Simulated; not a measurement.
# Rb2I6Pt, r2SCAN: a self-consistent calculation at fixed positions

Program: an electronic-structure code (development build), plane waves with its own PAW datasets. The cell matches entry 7222602 of the Crystallography Open Database, at 0.975 times its volume per atom.

## Input

Lengths are in Å, energies in eV and positions fractional. Keys for the starting density, mixing and convergence are left out.

```yaml
crystal:
  lattice:
    - [0.0, 5.561582, 5.561582]
    - [5.561582, 0.0, 5.561582]
    - [5.561582, 5.561582, 0.0]
  atoms:
    - { symbol: Rb, position: [0.25, 0.25, 0.25] }
    - { symbol: Rb, position: [0.75, 0.75, 0.75] }
    - { symbol: I, position: [0.2392, 0.2392, 0.7608] }
    - { symbol: I, position: [0.7608, 0.7608, 0.2392] }
    - { symbol: I, position: [0.7608, 0.2392, 0.2392] }
    - { symbol: I, position: [0.2392, 0.7608, 0.7608] }
    - { symbol: I, position: [0.2392, 0.7608, 0.2392] }
    - { symbol: I, position: [0.7608, 0.2392, 0.7608] }
    - { symbol: Pt, position: [0.0, 0.0, 0.0] }
kpoints:
  mp_grid: { grid: [3, 3, 3], shift: [0.0, 0.0, 0.0] }
magnetization:
  spin_polarized: false
scf:
  occupations: { method: cold, width: 0.1003 }
  lower_state_search: "off"
hamiltonian:
  pseudopotentials: { kind: paw }
  xc: r2scan
total_charge: 1
basis:
  ecutwfc: 500
```

## Result

- Free energy: -64274.4396 eV per cell, -7141.6044 eV per atom (its zero depends on the PAW datasets)
- Energy extrapolated to zero smearing: -64274.4474 eV per cell
- Valence electrons: 137
- k-points at the start of the run: 4
- Spin: not polarised

Electrons near each atom are the smooth valence density's integral over a sphere (radii in Å: Rb 1.40, I 1.40, Pt 1.40). The spheres may overlap, only waves up to 11 Å⁻¹ are summed, and the values aren't ionic charges.

| Atom | Electrons |
|---|---|
| Rb 1 | 7.45 |
| Rb 2 | 7.45 |
| I 3 | 15.04 |
| I 4 | 15.04 |
| I 5 | 15.04 |
| I 6 | 15.04 |
| I 7 | 15.04 |
| I 8 | 15.04 |
| Pt 9 | 17.00 |

Long-wave Fourier components of the smooth valence density, as its integral over the cell times exp(-iG·r), in electrons:

| h k l | d, Å | Re | Im |
|---|---|---|---|
| 0 0 1 | 6.422 | 22.0 | 0.00 |
| 0 1 0 | 6.422 | 22.0 | 0.00 |
| 1 0 0 | 6.422 | 22.0 | 0.00 |
| 1 1 1 | 6.422 | 22.0 | 0.00 |
| 0 1 1 | 5.562 | 30.3 | 0.00 |
| 1 0 1 | 5.562 | 30.3 | 0.00 |
| 1 1 0 | 5.562 | 30.3 | 0.00 |
| 0 1 -1 | 3.933 | -0.15 | 0.00 |
| 1 0 -1 | 3.933 | -0.15 | 0.00 |
| 1 1 2 | 3.933 | -0.15 | 0.00 |
| 1 2 1 | 3.933 | -0.15 | 0.00 |
| 1 -1 0 | 3.933 | -0.15 | 0.00 |
| 2 1 1 | 3.933 | -0.15 | 0.00 |
| 0 1 2 | 3.354 | 10.4 | 0.00 |

This state isn't known to be the ground state.
